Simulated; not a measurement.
# Si2Ag2Sr, PBE: a self-consistent calculation at fixed positions

Program: an electronic-structure code (development build), plane waves with its own PAW datasets. The cell matches entry 7209362 of the Crystallography Open Database, at 0.984 times its volume per atom.

## Input

Lengths are in Å, energies in eV and positions fractional. Keys for the starting density, mixing and convergence are left out.

```yaml
crystal:
  lattice:
    - [0.0, 4.35622, 0.0]
    - [4.35622, 0.0, 0.0]
    - [2.17811, 2.17811, -5.21155]
  atoms:
    - { symbol: Si, position: [0.389, 0.389, 0.222] }
    - { symbol: Si, position: [0.611, 0.611, 0.778] }
    - { symbol: Ag, position: [0.75, 0.25, 0.5] }
    - { symbol: Ag, position: [0.25, 0.75, 0.5] }
    - { symbol: Sr, position: [0.0, 0.0, 0.0] }
kpoints:
  mp_grid: { grid: [5, 5, 4], shift: [0.0, 0.0, 0.5] }
magnetization:
  spin_polarized: false
scf:
  occupations: { method: fermi_dirac }
  lower_state_search: "off"
hamiltonian:
  pseudopotentials: { kind: paw }
  xc: pbe
basis:
  ecutwfc: 420
```

## Result

- Free energy: -19998.4389 eV per cell, -3999.6878 eV per atom (its zero depends on the PAW datasets)
- Energy extrapolated to zero smearing: -19998.4126 eV per cell
- Valence electrons: 56
- k-points at the start of the run: 30
- Spin: not polarised

Electrons near each atom are the smooth valence density's integral over a sphere (radii in Å: Si 1.40, Ag 1.40, Sr 1.40). The spheres may overlap, only waves up to 11 Å⁻¹ are summed, and the values aren't ionic charges.

| Atom | Electrons |
|---|---|
| Si 1 | 3.43 |
| Si 2 | 3.43 |
| Ag 3 | 18.20 |
| Ag 4 | 18.20 |
| Sr 5 | 8.09 |

Long-wave Fourier components of the smooth valence density, as its integral over the cell times exp(-iG·r), in electrons:

| h k l | d, Å | Re | Im |
|---|---|---|---|
| 0 0 1 | 5.212 | -24.4 | 0.00 |
| 0 1 0 | 4.019 | 3.11 | 0.00 |
| 0 1 1 | 4.019 | 3.11 | 0.00 |
| 1 0 0 | 4.019 | 3.11 | 0.00 |
| 1 0 1 | 4.019 | 3.11 | 0.00 |
| 1 1 1 | 3.080 | -18.7 | 0.00 |
| 1 -1 0 | 3.080 | -18.7 | 0.00 |
| 0 1 2 | 2.716 | 4.76 | 0.00 |
| 0 1 -1 | 2.716 | 4.76 | 0.00 |
| 1 0 2 | 2.716 | 4.76 | 0.00 |
| 1 0 -1 | 2.716 | 4.76 | 0.00 |
| 1 1 0 | 2.652 | 27.0 | 0.00 |
| 1 1 2 | 2.652 | 27.0 | 0.00 |
| 1 -1 1 | 2.652 | 27.0 | 0.00 |

This state isn't known to be the ground state.
